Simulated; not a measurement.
# Zr2Zn4, r2SCAN: a self-consistent calculation at fixed positions

Program: an electronic-structure code (development build), plane waves with its own PAW datasets. The cell is a known structure type with other elements put in, at an estimated volume. It was generated, and needn't be a real material.

## Input

Lengths are in Å, energies in eV and positions fractional. Keys for the starting density, mixing and convergence are left out.

```yaml
crystal:
  lattice:
    - [0.0, 3.620922, 3.620922]
    - [3.620922, 0.0, 3.620922]
    - [3.620922, 3.620922, 0.0]
  atoms:
    - { symbol: Zr, position: [0.0, 0.0, 0.0] }
    - { symbol: Zr, position: [0.25, 0.25, 0.25] }
    - { symbol: Zn, position: [0.625, 0.625, 0.625] }
    - { symbol: Zn, position: [0.125, 0.625, 0.625] }
    - { symbol: Zn, position: [0.625, 0.625, 0.125] }
    - { symbol: Zn, position: [0.625, 0.125, 0.625] }
kpoints:
  mp_grid: { grid: [4, 4, 4], shift: [0.0, 0.0, 0.0] }
magnetization:
  spin_polarized: false
scf:
  occupations: { method: gaussian, width: 0.0625 }
  lower_state_search: "off"
hamiltonian:
  pseudopotentials: { kind: paw }
  xc: r2scan
basis:
  ecutwfc: 500
```

## Result

- Free energy: -21694.6146 eV per cell, -3615.7691 eV per atom (its zero depends on the PAW datasets)
- Energy extrapolated to zero smearing: -21694.5996 eV per cell
- Valence electrons: 72
- k-points at the start of the run: 8
- Spin: not polarised

Electrons near each atom are the smooth valence density's integral over a sphere (radii in Å: Zr 1.40, Zn 1.40). The spheres may overlap, only waves up to 11 Å⁻¹ are summed, and the values aren't ionic charges.

| Atom | Electrons |
|---|---|
| Zr 1 | 10.06 |
| Zr 2 | 10.06 |
| Zn 3 | 11.68 |
| Zn 4 | 11.68 |
| Zn 5 | 11.68 |
| Zn 6 | 11.68 |

Long-wave Fourier components of the smooth valence density, as its integral over the cell times exp(-iG·r), in electrons:

| h k l | d, Å | Re | Im |
|---|---|---|---|
| 0 0 1 | 4.181 | -5.83 | 5.83 |
| 0 1 0 | 4.181 | -5.83 | 5.83 |
| 1 0 0 | 4.181 | -5.83 | 5.83 |
| 1 1 1 | 4.181 | -5.83 | -5.83 |
| 0 1 -1 | 2.560 | 9.43 | 0.00 |
| 1 0 -1 | 2.560 | 9.43 | 0.00 |
| 1 1 2 | 2.560 | 9.43 | 0.00 |
| 1 2 1 | 2.560 | 9.43 | 0.00 |
| 1 -1 0 | 2.560 | 9.43 | 0.00 |
| 2 1 1 | 2.560 | 9.43 | 0.00 |
| 0 1 2 | 2.183 | 13.4 | 13.4 |
| 0 2 1 | 2.183 | 13.4 | 13.4 |
| 1 0 2 | 2.183 | 13.4 | 13.4 |
| 1 1 -1 | 2.183 | 13.4 | -13.4 |

This state isn't known to be the ground state.
